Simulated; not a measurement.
# Au2LiIn, PBE: a self-consistent calculation at fixed positions

Program: an electronic-structure code (development build), plane waves with its own PAW datasets. The cell is a known structure type with other elements put in, then strained and with its atoms displaced. It was generated, and needn't be a real material.

## Input

Lengths are in Å, energies in eV and positions fractional. Keys for the starting density, mixing and convergence are left out.

```yaml
crystal:
  lattice:
    - [-0.00106, 3.265849, 3.262643]
    - [3.263608, -0.001654, 3.263237]
    - [3.262248, 3.265083, -0.000294]
  atoms:
    - { symbol: Au, position: [0.241885, 0.258236, 0.268859] }
    - { symbol: Au, position: [0.768828, 0.757393, 0.671853] }
    - { symbol: Li, position: [0.422938, 0.525156, 0.565541] }
    - { symbol: In, position: [0.018532, 0.94343, 0.991024] }
kpoints:
  mp_grid: { grid: [5, 5, 5], shift: [0.0, 0.0, 0.0] }
magnetization:
  spin_polarized: false
scf:
  occupations: { method: fermi_dirac }
  lower_state_search: "off"
hamiltonian:
  pseudopotentials: { kind: paw }
  xc: pbe
basis:
  ecutwfc: 420
```

## Result

- Free energy: -32102.2752 eV per cell, -8025.5688 eV per atom (its zero depends on the PAW datasets)
- Energy extrapolated to zero smearing: -32102.2606 eV per cell
- Valence electrons: 54
- k-points at the start of the run: 63
- Spin: not polarised

Electrons near each atom are the smooth valence density's integral over a sphere (radii in Å: Au 1.40, Li 1.40, In 1.40). The spheres may overlap, only waves up to 11 Å⁻¹ are summed, and the values aren't ionic charges.

| Atom | Electrons |
|---|---|
| Au 1 | 17.90 |
| Au 2 | 17.91 |
| Li 3 | 2.97 |
| In 4 | 11.67 |

Long-wave Fourier components of the smooth valence density, as its integral over the cell times exp(-iG·r), in electrons:

| h k l | d, Å | Re | Im |
|---|---|---|---|
| 0 1 0 | 3.771 | 6.22 | 3.45 |
| 1 0 0 | 3.770 | 9.37 | -2.12 |
| 0 0 1 | 3.769 | -1.17 | -0.18 |
| 1 1 1 | 3.768 | 12.5 | 3.43 |
| 1 0 1 | 3.266 | -14.2 | -4.09 |
| 0 1 1 | 3.264 | -14.7 | -1.11 |
| 1 1 0 | 3.263 | -15.2 | 4.66 |
| 1 -1 0 | 2.309 | 23.8 | -1.38 |
| 0 1 -1 | 2.309 | 23.2 | -1.82 |
| 2 1 1 | 2.308 | 24.4 | 2.84 |
| 1 1 2 | 2.308 | 21.2 | 5.53 |
| 1 2 1 | 2.308 | 23.1 | 4.01 |
| 1 0 -1 | 2.307 | 22.4 | -3.27 |
| 1 -1 1 | 1.970 | -0.12 | -2.82 |

This state isn't known to be the ground state.
